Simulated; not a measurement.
# LuAl8Fe4, PBE: a self-consistent calculation at fixed positions

Program: an electronic-structure code (development build), plane waves with its own PAW datasets. The cell is a crystal's, with a point defect. It was generated, and needn't be a real material.

## Input

Lengths are in Å, energies in eV and positions fractional. Keys for the starting density, mixing and convergence are left out.

```yaml
crystal:
  lattice:
    - [0.002199, 0.002246, 5.033054]
    - [4.35255, -4.343039, 2.516487]
    - [4.342788, 4.335477, -2.512682]
  atoms:
    - { symbol: Lu, position: [0.981708, 0.944068, 0.965162] }
    - { symbol: Al, position: [0.48289, 0.800986, 0.772697] }
    - { symbol: Al, position: [0.32551, 0.156026, 0.817147] }
    - { symbol: Al, position: [0.501685, 0.300139, 0.211537] }
    - { symbol: Al, position: [0.720629, 0.74978, 0.213831] }
    - { symbol: Al, position: [0.017905, 0.356663, 0.349772] }
    - { symbol: Al, position: [0.292452, 0.641029, 0.29144] }
    - { symbol: Al, position: [0.140674, 0.65009, 0.669818] }
    - { symbol: Fe, position: [0.661145, 0.388135, 0.681456] }
    - { symbol: Fe, position: [0.511202, 0.036457, 0.555878] }
    - { symbol: Al, position: [0.48032, 0.508522, 0.007657] }
    - { symbol: Fe, position: [0.010504, 0.030591, 0.529039] }
    - { symbol: Fe, position: [0.907073, 0.550329, 0.988733] }
kpoints:
  mp_grid: { grid: [4, 3, 3], shift: [0.5, 0.0, 0.5] }
magnetization:
  spin_polarized: false
scf:
  occupations: { method: fermi_dirac }
  lower_state_search: "off"
hamiltonian:
  pseudopotentials: { kind: paw }
  xc: pbe
basis:
  ecutwfc: 420
```

## Result

- Free energy: -36947.7317 eV per cell, -2842.1332 eV per atom (its zero depends on the PAW datasets)
- Energy extrapolated to zero smearing: -36947.5062 eV per cell
- Valence electrons: 113
- k-points at the start of the run: 18
- Spin: not polarised

Electrons near each atom are the smooth valence density's integral over a sphere (radii in Å: Lu 1.40, Al 1.40, Fe 1.40). The spheres may overlap, only waves up to 11 Å⁻¹ are summed, and the values aren't ionic charges.

| Atom | Electrons |
|---|---|
| Lu 1 | 23.12 |
| Al 2 | 3.13 |
| Al 3 | 2.76 |
| Al 4 | 2.70 |
| Al 5 | 2.69 |
| Al 6 | 2.26 |
| Al 7 | 2.65 |
| Al 8 | 2.61 |
| Fe 9 | 15.70 |
| Fe 10 | 15.91 |
| Al 11 | 3.20 |
| Fe 12 | 15.94 |
| Fe 13 | 16.44 |

Long-wave Fourier components of the smooth valence density, as its integral over the cell times exp(-iG·r), in electrons:

| h k l | d, Å | Re | Im |
|---|---|---|---|
| 0 1 0 | 6.149 | 19.9 | -1.10 |
| 0 0 1 | 6.138 | 3.73 | 25.0 |
| 1 1 0 | 4.358 | 17.7 | 2.61 |
| 1 0 0 | 4.356 | 21.1 | 18.5 |
| 1 0 -1 | 4.354 | 39.4 | 9.41 |
| 1 1 -1 | 4.352 | -3.04 | -5.09 |
| 0 1 1 | 4.348 | -8.76 | 23.4 |
| 0 1 -1 | 4.340 | -21.9 | 16.3 |
| 1 2 0 | 3.079 | 12.1 | 8.30 |
| 1 -1 -1 | 3.077 | -1.86 | -7.65 |
| 1 1 1 | 3.077 | 0.63 | 16.3 |
| 1 -1 0 | 3.077 | 8.35 | -24.7 |
| 1 2 -1 | 3.075 | 26.7 | 21.0 |
| 1 0 1 | 3.075 | 18.2 | 1.37 |

This state isn't known to be the ground state.
